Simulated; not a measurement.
# K2Zn2As2, r2SCANh: a self-consistent calculation at fixed positions

Program: an electronic-structure code (development build), plane waves with its own PAW datasets. The cell is a known structure type with other elements put in, at an estimated volume. It was generated, and needn't be a real material.

## Input

Lengths are in Å, energies in eV and positions fractional. Keys for the starting density, mixing and convergence are left out.

```yaml
crystal:
  lattice:
    - [4.374877, 0.0, 0.0]
    - [-2.187439, 3.788759, 0.0]
    - [0.0, 0.0, 10.118108]
  atoms:
    - { symbol: K, position: [0.0, 0.0, 0.0] }
    - { symbol: K, position: [0.0, 0.0, 0.5] }
    - { symbol: Zn, position: [0.3333, 0.6667, 0.75] }
    - { symbol: Zn, position: [0.6666, 0.3333, 0.25] }
    - { symbol: As, position: [0.3333, 0.6667, 0.25] }
    - { symbol: As, position: [0.6666, 0.3333, 0.75] }
kpoints:
  mp_grid: { grid: [3, 3, 1], shift: [0, 0, 0] }
magnetization:
  spin_polarized: false
scf:
  occupations: { method: fermi_dirac }
hamiltonian:
  pseudopotentials: { kind: paw }
  xc: r2scanh
basis:
  ecutwfc: 500
```

## Result

The hybrid ran on the mesh above. Its free energy and density were then corrected to a 5×5×2 mesh, by adding the change that an r2SCAN run showed between the two meshes.

- Free energy: -19466.9614 eV per cell, -3244.4936 eV per atom (its zero depends on the PAW datasets)
- Valence electrons: 72
- k-points at the start of the run: 4
- Spin: not polarised

Electrons near each atom are the smooth valence density's integral over a sphere (radii in Å: K 1.40, Zn 1.40, As 1.40). The spheres may overlap, only waves up to 11 Å⁻¹ are summed, and the values aren't ionic charges.

| Atom | Electrons |
|---|---|
| K 1 | 7.84 |
| K 2 | 7.84 |
| Zn 3 | 11.17 |
| Zn 4 | 11.17 |
| As 5 | 14.09 |
| As 6 | 14.09 |

Long-wave Fourier components of the smooth valence density, as its integral over the cell times exp(-iG·r), in electrons:

| h k l | d, Å | Re | Im |
|---|---|---|---|
| 0 0 2 | 5.059 | -32.7 | 0.00 |
| 0 1 0 | 3.789 | -8.95 | 0.00 |
| 1 -1 0 | 3.789 | -8.96 | -0.01 |
| 1 0 0 | 3.789 | -8.96 | -0.01 |
| 0 1 1 | 3.548 | 3.64 | 0.00 |
| 0 1 -1 | 3.548 | -3.64 | 0.00 |
| 1 -1 1 | 3.548 | 3.64 | 0.00 |
| 1 -1 -1 | 3.548 | -3.64 | 0.00 |
| 1 0 1 | 3.548 | -3.64 | 0.00 |
| 1 0 -1 | 3.548 | 3.64 | 0.00 |
| 0 1 2 | 3.033 | 28.9 | 0.00 |
| 0 1 -2 | 3.033 | 28.9 | 0.00 |
| 1 0 2 | 3.033 | 28.8 | 0.01 |
| 1 0 -2 | 3.033 | 28.8 | 0.01 |

This state isn't known to be the ground state.
